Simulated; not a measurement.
# Ca2Cu2Cl8O4, a composed functional: a self-consistent calculation at fixed positions

Program: an electronic-structure code (development build), plane waves with its own PAW datasets. The cell is a known structure type with other elements put in, at an estimated volume. It was generated, and needn't be a real material.

## Input

Lengths are in Å, energies in eV and positions fractional. Keys for the starting density, mixing and convergence are left out.

```yaml
crystal:
  lattice:
    - [5.837236, 0.0, 0.0]
    - [-2.76142653, 7.55822719, 0.0]
    - [-0.69856574, -1.94827816, 7.98139125]
  atoms:
    - { symbol: Ca, position: [0.3562, 0.3876, 0.2225] }
    - { symbol: Ca, position: [0.6438, 0.6124, 0.7775] }
    - { symbol: Cu, position: [0.9945, 0.8281, 0.3384] }
    - { symbol: Cu, position: [0.0055, 0.1719, 0.6616] }
    - { symbol: Cl, position: [0.2315, 0.6851, 0.2942] }
    - { symbol: Cl, position: [0.7685, 0.3149, 0.7058] }
    - { symbol: Cl, position: [0.1998, 0.0205, 0.208] }
    - { symbol: Cl, position: [0.8002, 0.9795, 0.792] }
    - { symbol: Cl, position: [0.7342, 0.6746, 0.1146] }
    - { symbol: Cl, position: [0.2658, 0.3254, 0.8854] }
    - { symbol: Cl, position: [0.2343, 0.3701, 0.5394] }
    - { symbol: Cl, position: [0.7657, 0.6299, 0.4606] }
    - { symbol: O, position: [0.7835, 0.2524, 0.1499] }
    - { symbol: O, position: [0.2165, 0.7476, 0.8501] }
    - { symbol: O, position: [0.2202, 0.9948, 0.5884] }
    - { symbol: O, position: [0.7798, 0.0052, 0.4116] }
kpoints:
  mp_grid: { grid: [4, 3, 3], shift: [0.0, 0.5, 0.0] }
magnetization:
  spin_polarized: false
scf:
  occupations: { method: fermi_dirac }
  lower_state_search: "off"
hamiltonian:
  pseudopotentials: { kind: paw }
  xc: { exchange: r2scan, correlation: pbesol }
basis:
  ecutwfc: 500
```

## Result

- Free energy: -27886.7688 eV per cell, -1742.9230 eV per atom (its zero depends on the PAW datasets)
- Energy extrapolated to zero smearing: -27886.3106 eV per cell
- Valence electrons: 138
- k-points at the start of the run: 19
- Spin: not polarised

Electrons near each atom are the smooth valence density's integral over a sphere (radii in Å: Ca 1.40, Cu 1.40, Cl 1.28, O 0.95). The spheres may overlap, only waves up to 11 Å⁻¹ are summed, and the values aren't ionic charges.

| Atom | Electrons |
|---|---|
| Ca 1 | 8.31 |
| Ca 2 | 8.31 |
| Cu 3 | 19.10 |
| Cu 4 | 19.10 |
| Cl 5 | 6.29 |
| Cl 6 | 6.29 |
| Cl 7 | 6.22 |
| Cl 8 | 6.22 |
| Cl 9 | 6.32 |
| Cl 10 | 6.32 |
| Cl 11 | 6.30 |
| Cl 12 | 6.30 |
| O 13 | 5.18 |
| O 14 | 5.18 |
| O 15 | 5.26 |
| O 16 | 5.26 |

Long-wave Fourier components of the smooth valence density, as its integral over the cell times exp(-iG·r), in electrons:

| h k l | d, Å | Re | Im |
|---|---|---|---|
| 0 0 1 | 7.981 | -21.9 | 0.00 |
| 0 1 0 | 7.343 | 8.33 | 0.00 |
| 0 1 -1 | 6.184 | -36.8 | 0.00 |
| 1 0 0 | 5.409 | 33.6 | 0.00 |
| 1 -1 0 | 5.406 | 35.0 | 0.00 |
| 1 0 -1 | 4.862 | -13.9 | 0.00 |
| 0 1 1 | 4.860 | 11.1 | 0.00 |
| 1 -1 1 | 4.499 | -33.8 | 0.00 |
| 1 -1 -1 | 4.454 | 15.3 | 0.00 |
| 1 0 1 | 4.171 | -25.7 | 0.00 |
| 0 0 2 | 3.991 | -32.0 | 0.00 |
| 0 1 -2 | 3.918 | 33.5 | 0.00 |
| 1 1 0 | 3.746 | 19.6 | 0.00 |
| 1 1 -1 | 3.746 | -34.8 | 0.00 |

This state isn't known to be the ground state.
